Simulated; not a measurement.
# Cl, PBE: a self-consistent calculation at fixed positions

Program: an electronic-structure code (development build), plane waves with its own PAW datasets. The system is an isolated atom, molecule or cluster in a periodic box.

## Input

Lengths are in Å, energies in eV and positions fractional. Keys for the starting density, mixing and convergence are left out.

```yaml
crystal:
  lattice:
    - [7.890768, 0.0, 0.0]
    - [0.0, 7.609537, 0.0]
    - [0.0, 0.0, 7.688272]
  atoms:
    - { symbol: Cl, position: [0.5, 0.5, 0.5], spin: 1.0 }
kpoints:
  mp_grid: { grid: [1, 1, 1], shift: [0.0, 0.0, 0.0] }
magnetization:
  spin_polarized: true
scf:
  occupations: { method: gaussian, width: 0.0739 }
hamiltonian:
  pseudopotentials: { kind: paw }
  xc: pbe
basis:
  ecutwfc: 420
```

## Result

- Free energy: -1078.0116 eV per cell, -1078.0116 eV per atom (its zero depends on the PAW datasets)
- Energy extrapolated to zero smearing: -1078.0116 eV per cell
- Valence electrons: 7
- k-points at the start of the run: 1
- Spin: collinear
- Total spin moment of the cell: about 1.0 μB

Electrons near each atom are the smooth valence density's integral over a sphere (radii in Å: Cl 1.28). The spheres may overlap, only waves up to 11 Å⁻¹ are summed, and the values aren't ionic charges. The spin moments are the program's own, from other spheres that don't overlap.

| Atom | Electrons | Spin moment, μB |
|---|---|---|
| Cl 1 | 5.82 | 1.00 |

Long-wave Fourier components of the smooth valence density, as its integral over the cell times exp(-iG·r), in electrons:

| h k l | d, Å | Re | Im |
|---|---|---|---|
| 1 0 0 | 7.891 | -6.24 | 0.00 |
| 0 0 1 | 7.688 | -6.20 | 0.00 |
| 0 1 0 | 7.609 | -6.31 | 0.00 |
| 1 0 1 | 5.507 | 5.53 | 0.00 |
| 1 0 -1 | 5.507 | 5.53 | 0.00 |
| 1 1 0 | 5.478 | 5.64 | 0.00 |
| 1 -1 0 | 5.478 | 5.64 | 0.00 |
| 0 1 1 | 5.408 | 5.60 | 0.00 |
| 0 1 -1 | 5.408 | 5.60 | 0.00 |
| 1 1 1 | 4.461 | -5.01 | 0.00 |
| 1 1 -1 | 4.461 | -5.01 | 0.00 |
| 1 -1 1 | 4.461 | -5.01 | 0.00 |
| 1 -1 -1 | 4.461 | -5.01 | 0.00 |
| 2 0 0 | 3.945 | 4.46 | 0.00 |

This state isn't known to be the ground state.
